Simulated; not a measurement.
# ErP, r2SCAN: a self-consistent calculation at fixed positions

Program: an electronic-structure code (development build), plane waves with its own PAW datasets. The cell is a known structure type with other elements put in, at an estimated volume. It was generated, and needn't be a real material.

## Input

Lengths are in Å, energies in eV and positions fractional. Keys for the starting density, mixing and convergence are left out.

```yaml
crystal:
  lattice:
    - [0.0, 2.827076, 2.827076]
    - [2.827076, 0.0, 2.827076]
    - [2.827076, 2.827076, 0.0]
  atoms:
    - { symbol: Er, position: [0.0, 0.0, 0.0] }
    - { symbol: P, position: [0.5, 0.5, 0.5] }
kpoints:
  mp_grid: { grid: [6, 6, 6], shift: [0.0, 0.0, 0.0] }
magnetization:
  spin_polarized: false
scf:
  occupations: { method: methfessel_paxton, width: 0.0195 }
hamiltonian:
  pseudopotentials: { kind: paw }
  xc: r2scan
basis:
  ecutwfc: 500
```

## Result

- Free energy: -12858.6528 eV per cell, -6429.3264 eV per atom (its zero depends on the PAW datasets)
- Energy extrapolated to zero smearing: -12858.6531 eV per cell
- Valence electrons: 27
- k-points at the start of the run: 112 (the crystal's symmetry wasn't imposed)
- Spin: not polarised

Electrons near each atom are the smooth valence density's integral over a sphere (radii in Å: Er 1.40, P 1.39). The spheres may overlap, only waves up to 11 Å⁻¹ are summed, and the values aren't ionic charges.

| Atom | Electrons |
|---|---|
| Er 1 | 19.93 |
| P 2 | 4.61 |

Long-wave Fourier components of the smooth valence density, as its integral over the cell times exp(-iG·r), in electrons:

| h k l | d, Å | Re | Im |
|---|---|---|---|
| 0 0 1 | 3.264 | 13.1 | 0.00 |
| 0 1 0 | 3.264 | 13.1 | 0.00 |
| 1 0 0 | 3.264 | 13.1 | 0.00 |
| 1 1 1 | 3.264 | 13.1 | 0.00 |
| 0 1 1 | 2.827 | 15.5 | 0.00 |
| 1 0 1 | 2.827 | 15.5 | 0.00 |
| 1 1 0 | 2.827 | 15.5 | 0.00 |
| 0 1 -1 | 1.999 | 10.5 | 0.00 |
| 1 0 -1 | 1.999 | 10.5 | 0.00 |
| 1 1 2 | 1.999 | 10.5 | 0.00 |
| 1 2 1 | 1.999 | 10.5 | 0.00 |
| 1 -1 0 | 1.999 | 10.5 | 0.00 |
| 2 1 1 | 1.999 | 10.5 | 0.00 |
| 0 1 2 | 1.705 | 8.39 | 0.00 |

This state isn't known to be the ground state.
